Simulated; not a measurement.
# Ta4O10, r2SCAN: a self-consistent calculation at fixed positions

Program: an electronic-structure code (development build), plane waves with its own PAW datasets. The cell is strained, with displaced atoms. It was generated, and needn't be a real material.

## Input

Lengths are in Å, energies in eV and positions fractional. Keys for the starting density, mixing and convergence are left out.

```yaml
crystal:
  lattice:
    - [6.59920027, 2.49702061, 0.16199184]
    - [6.5845264, -2.45836768, 0.16507701]
    - [1.26734661, 0.00752269, -5.37556134]
  atoms:
    - { symbol: Ta, position: [0.395691, 0.88860823, 0.74699995] }
    - { symbol: Ta, position: [0.11642959, 0.60612032, 0.76438472] }
    - { symbol: Ta, position: [0.62165748, 0.09731874, 0.25623637] }
    - { symbol: Ta, position: [0.88490697, 0.39347906, 0.23379321] }
    - { symbol: O, position: [0.12073766, 0.88966945, 0.74359728] }
    - { symbol: O, position: [0.90119481, 0.0943041, 0.25207355] }
    - { symbol: O, position: [0.43566782, 0.34473207, 0.01408083] }
    - { symbol: O, position: [0.67098481, 0.55182905, 0.4805584] }
    - { symbol: O, position: [0.54993784, 0.66983528, 0.99068183] }
    - { symbol: O, position: [0.32542199, 0.4441253, 0.51415091] }
    - { symbol: O, position: [0.72556021, 0.86663659, 0.64025934] }
    - { symbol: O, position: [0.12367121, 0.26951838, 0.85512547] }
    - { symbol: O, position: [0.27433641, 0.135447, 0.35751781] }
    - { symbol: O, position: [0.8694686, 0.73452181, 0.11726427] }
kpoints:
  mp_grid: { grid: [4, 4, 4], shift: [0.0, 0.0, 0.5] }
magnetization:
  spin_polarized: false
scf:
  occupations: { method: fermi_dirac }
  lower_state_search: "off"
hamiltonian:
  pseudopotentials: { kind: paw }
  xc: r2scan
basis:
  ecutwfc: 500
```

## Result

- Free energy: -45476.6322 eV per cell, -3248.3309 eV per atom (its zero depends on the PAW datasets)
- Energy extrapolated to zero smearing: -45476.6322 eV per cell
- Valence electrons: 112
- k-points at the start of the run: 32
- Spin: not polarised

Electrons near each atom are the smooth valence density's integral over a sphere (radii in Å: Ta 1.40, O 0.95). The spheres may overlap, only waves up to 11 Å⁻¹ are summed, and the values aren't ionic charges.

| Atom | Electrons |
|---|---|
| Ta 1 | 12.50 |
| Ta 2 | 12.26 |
| Ta 3 | 12.09 |
| Ta 4 | 12.25 |
| O 5 | 5.78 |
| O 6 | 5.76 |
| O 7 | 5.95 |
| O 8 | 6.02 |
| O 9 | 6.07 |
| O 10 | 6.01 |
| O 11 | 5.78 |
| O 12 | 5.81 |
| O 13 | 5.76 |
| O 14 | 5.83 |

Long-wave Fourier components of the smooth valence density, as its integral over the cell times exp(-iG·r), in electrons:

| h k l | d, Å | Re | Im |
|---|---|---|---|
| 1 1 0 | 6.453 | -11.4 | -0.15 |
| 0 0 1 | 5.405 | 1.56 | 0.30 |
| 1 1 1 | 4.639 | 0.40 | -0.64 |
| 1 0 0 | 4.635 | -1.02 | -0.31 |
| 0 1 0 | 4.618 | -0.93 | 1.12 |
| 1 1 -1 | 3.780 | -0.46 | 0.57 |
| 1 0 1 | 3.657 | 26.9 | -0.09 |
| 0 1 1 | 3.643 | -26.0 | 0.34 |
| 1 0 -1 | 3.395 | -21.4 | 0.46 |
| 0 1 -1 | 3.392 | 20.1 | 1.46 |
| 2 1 0 | 3.257 | 3.49 | -0.15 |
| 1 2 0 | 3.240 | 1.93 | 0.33 |
| 2 2 0 | 3.227 | -27.7 | -0.42 |
| 2 2 1 | 3.061 | -1.67 | 0.26 |

This state isn't known to be the ground state.
